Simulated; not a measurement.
# C3Mo8, PBEsol: a self-consistent calculation at fixed positions

Program: an electronic-structure code (development build), plane waves with its own PAW datasets. The cell is a crystal's, with a point defect. It was generated, and needn't be a real material.

## Input

Lengths are in Å, energies in eV and positions fractional. Keys for the starting density, mixing and convergence are left out.

```yaml
crystal:
  lattice:
    - [4.607863, 0.006988, 0.024917]
    - [0.008892, 5.852344, -0.003273]
    - [0.027417, -0.002831, 5.029544]
  atoms:
    - { symbol: C, position: [0.504403, 0.134014, 0.741436] }
    - { symbol: C, position: [0.975335, 0.62837, 0.741023] }
    - { symbol: C, position: [0.50664, 0.880789, 0.226247] }
    - { symbol: Mo, position: [0.235241, 0.120899, 0.072222] }
    - { symbol: Mo, position: [0.251978, 0.382651, 0.595147] }
    - { symbol: Mo, position: [0.745177, 0.371393, 0.919661] }
    - { symbol: Mo, position: [0.760383, 0.113543, 0.421176] }
    - { symbol: Mo, position: [0.760349, 0.892572, 0.922012] }
    - { symbol: Mo, position: [0.731096, 0.629601, 0.425913] }
    - { symbol: Mo, position: [0.262928, 0.618145, 0.084145] }
    - { symbol: Mo, position: [0.24282, 0.862873, 0.574039] }
kpoints:
  mp_grid: { grid: [4, 3, 4], shift: [0.0, 0.0, 0.5] }
magnetization:
  spin_polarized: false
scf:
  occupations: { method: fermi_dirac }
  lower_state_search: "off"
hamiltonian:
  pseudopotentials: { kind: paw }
  xc: pbesol
basis:
  ecutwfc: 420
```

## Result

- Free energy: -39919.8491 eV per cell, -3629.0772 eV per atom (its zero depends on the PAW datasets)
- Energy extrapolated to zero smearing: -39919.7393 eV per cell
- Valence electrons: 124
- k-points at the start of the run: 24
- Spin: not polarised

Electrons near each atom are the smooth valence density's integral over a sphere (radii in Å: C 1.06, Mo 1.40). The spheres may overlap, only waves up to 11 Å⁻¹ are summed, and the values aren't ionic charges.

| Atom | Electrons |
|---|---|
| C 1 | 4.46 |
| C 2 | 4.46 |
| C 3 | 4.50 |
| Mo 4 | 13.13 |
| Mo 5 | 13.16 |
| Mo 6 | 13.19 |
| Mo 7 | 13.16 |
| Mo 8 | 13.50 |
| Mo 9 | 13.21 |
| Mo 10 | 13.02 |
| Mo 11 | 13.23 |

Long-wave Fourier components of the smooth valence density, as its integral over the cell times exp(-iG·r), in electrons:

| h k l | d, Å | Re | Im |
|---|---|---|---|
| 0 1 0 | 5.852 | 3.09 | 2.82 |
| 0 0 1 | 5.029 | 0.41 | 4.38 |
| 1 0 0 | 4.608 | -2.91 | 0.69 |
| 0 1 -1 | 3.817 | -2.32 | 0.26 |
| 0 1 1 | 3.812 | 4.47 | -5.71 |
| 1 1 0 | 3.626 | -1.67 | 3.12 |
| 1 -1 0 | 3.615 | -2.90 | 1.45 |
| 1 0 1 | 3.416 | 0.10 | 2.60 |
| 1 0 -1 | 3.379 | 0.19 | -3.38 |
| 1 1 1 | 2.952 | -6.15 | -2.49 |
| 1 -1 1 | 2.948 | 6.12 | -1.59 |
| 1 1 -1 | 2.930 | 6.30 | 1.78 |
| 0 2 0 | 2.926 | 2.40 | -2.41 |
| 1 -1 -1 | 2.923 | -5.83 | 1.82 |

This state isn't known to be the ground state.
